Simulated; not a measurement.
# Os16Fe16, a composed functional: a self-consistent calculation at fixed positions

Program: an electronic-structure code (development build), plane waves with its own PAW datasets. The cell is disordered. It was generated, and needn't be a real material.

## Input

Lengths are in Å, energies in eV and positions fractional. Keys for the starting density, mixing and convergence are left out.

```yaml
crystal:
  lattice:
    - [9.866619, -0.012581, -0.399861]
    - [-0.071367, 6.306587, -2.165601]
    - [0.056233, 5.223, 5.413361]
  atoms:
    - { symbol: Os, position: [0.394907, 0.483718, 0.342032] }
    - { symbol: Os, position: [0.370215, 0.130287, 0.645363] }
    - { symbol: Os, position: [0.794904, 0.897546, 0.161996] }
    - { symbol: Os, position: [0.982549, 0.852826, 0.402784] }
    - { symbol: Os, position: [0.830528, 0.632003, 0.020556] }
    - { symbol: Os, position: [0.953488, 0.412526, 0.499909] }
    - { symbol: Os, position: [0.180198, 0.619649, 0.41366] }
    - { symbol: Os, position: [0.903992, 0.18841, 0.855316] }
    - { symbol: Os, position: [0.906111, 0.596911, 0.727013] }
    - { symbol: Os, position: [0.080945, 0.925828, 0.071046] }
    - { symbol: Os, position: [0.494813, 0.444436, 0.673461] }
    - { symbol: Os, position: [0.73068, 0.004854, 0.741392] }
    - { symbol: Os, position: [0.531893, 0.027755, 0.932426] }
    - { symbol: Os, position: [0.138473, 0.16094, 0.492751] }
    - { symbol: Os, position: [0.483841, 0.860207, 0.543131] }
    - { symbol: Os, position: [0.693487, 0.272081, 0.010909] }
    - { symbol: Fe, position: [0.987057, 0.218422, 0.145157] }
    - { symbol: Fe, position: [0.802424, 0.28936, 0.306556] }
    - { symbol: Fe, position: [0.278681, 0.982349, 0.338542] }
    - { symbol: Fe, position: [0.663742, 0.647227, 0.770352] }
    - { symbol: Fe, position: [0.323595, 0.849294, 0.0988] }
    - { symbol: Fe, position: [0.489903, 0.132411, 0.201263] }
    - { symbol: Fe, position: [0.600087, 0.275892, 0.471736] }
    - { symbol: Fe, position: [0.578868, 0.523734, 0.118182] }
    - { symbol: Fe, position: [0.117719, 0.396246, 0.752791] }
    - { symbol: Fe, position: [0.267601, 0.699927, 0.677908] }
    - { symbol: Fe, position: [0.350452, 0.554877, 0.00299] }
    - { symbol: Fe, position: [0.728954, 0.550085, 0.516322] }
    - { symbol: Fe, position: [0.719447, 0.927618, 0.453782] }
    - { symbol: Fe, position: [0.567213, 0.767383, 0.274149] }
    - { symbol: Fe, position: [0.055124, 0.532398, 0.177812] }
    - { symbol: Fe, position: [0.325603, 0.238672, 0.913178] }
kpoints:
  mp_grid: { grid: [2, 3, 3], shift: [0.0, 0.5, 0.5] }
magnetization:
  spin_polarized: false
scf:
  occupations: { method: fermi_dirac, width: 0.0127 }
  lower_state_search: "off"
hamiltonian:
  pseudopotentials: { kind: paw }
  xc: { exchange: b88, correlation: lyp }
basis:
  ecutwfc: 420
```

## Result

- Free energy: -254337.4451 eV per cell, -7948.0452 eV per atom (its zero depends on the PAW datasets)
- Energy extrapolated to zero smearing: -254337.4301 eV per cell
- Valence electrons: 512
- k-points at the start of the run: 10
- Spin: not polarised

Electrons near each atom are the smooth valence density's integral over a sphere (radii in Å: Os 1.40, Fe 1.40). The spheres may overlap, only waves up to 11 Å⁻¹ are summed, and the values aren't ionic charges.

| Atom | Electrons |
|---|---|
| Os 1 | 15.34 |
| Os 2 | 15.28 |
| Os 3 | 15.35 |
| Os 4 | 15.27 |
| Os 5 | 15.25 |
| Os 6 | 15.40 |
| Os 7 | 15.40 |
| Os 8 | 15.51 |
| Os 9 | 15.35 |
| Os 10 | 15.06 |
| Os 11 | 15.25 |
| Os 12 | 15.16 |
| Os 13 | 15.32 |
| Os 14 | 14.85 |
| Os 15 | 15.26 |
| Os 16 | 15.29 |
| Fe 17 | 16.24 |
| Fe 18 | 16.23 |
| Fe 19 | 16.15 |
| Fe 20 | 16.77 |
| Fe 21 | 16.28 |
| Fe 22 | 16.21 |
| Fe 23 | 16.38 |
| Fe 24 | 16.18 |
| Fe 25 | 16.19 |
| Fe 26 | 15.99 |
| Fe 27 | 15.78 |
| Fe 28 | 16.31 |
| Fe 29 | 16.46 |
| Fe 30 | 16.47 |
| Fe 31 | 16.20 |
| Fe 32 | 16.18 |

Long-wave Fourier components of the smooth valence density, as its integral over the cell times exp(-iG·r), in electrons:

| h k l | d, Å | Re | Im |
|---|---|---|---|
| 1 0 0 | 9.871 | -28.7 | 23.1 |
| 0 0 1 | 6.815 | -14.0 | -30.3 |
| 0 1 0 | 6.043 | -17.0 | -3.32 |
| 0 1 1 | 5.936 | 22.5 | -34.3 |
| 1 0 -1 | 5.676 | 1.55 | 8.22 |
| 1 0 1 | 5.543 | -1.19 | -4.70 |
| 1 1 0 | 5.181 | -12.3 | -12.8 |
| 1 -1 0 | 5.127 | -17.4 | 3.58 |
| 1 -1 -1 | 5.111 | 13.3 | -9.22 |
| 1 1 1 | 5.064 | 7.08 | -30.1 |
| 2 0 0 | 4.936 | -1.84 | 6.97 |
| 2 0 -1 | 4.047 | 16.2 | 50.3 |
| 2 0 1 | 3.950 | 0.98 | 2.63 |
| 2 1 0 | 3.845 | -6.26 | -21.1 |

This state isn't known to be the ground state.
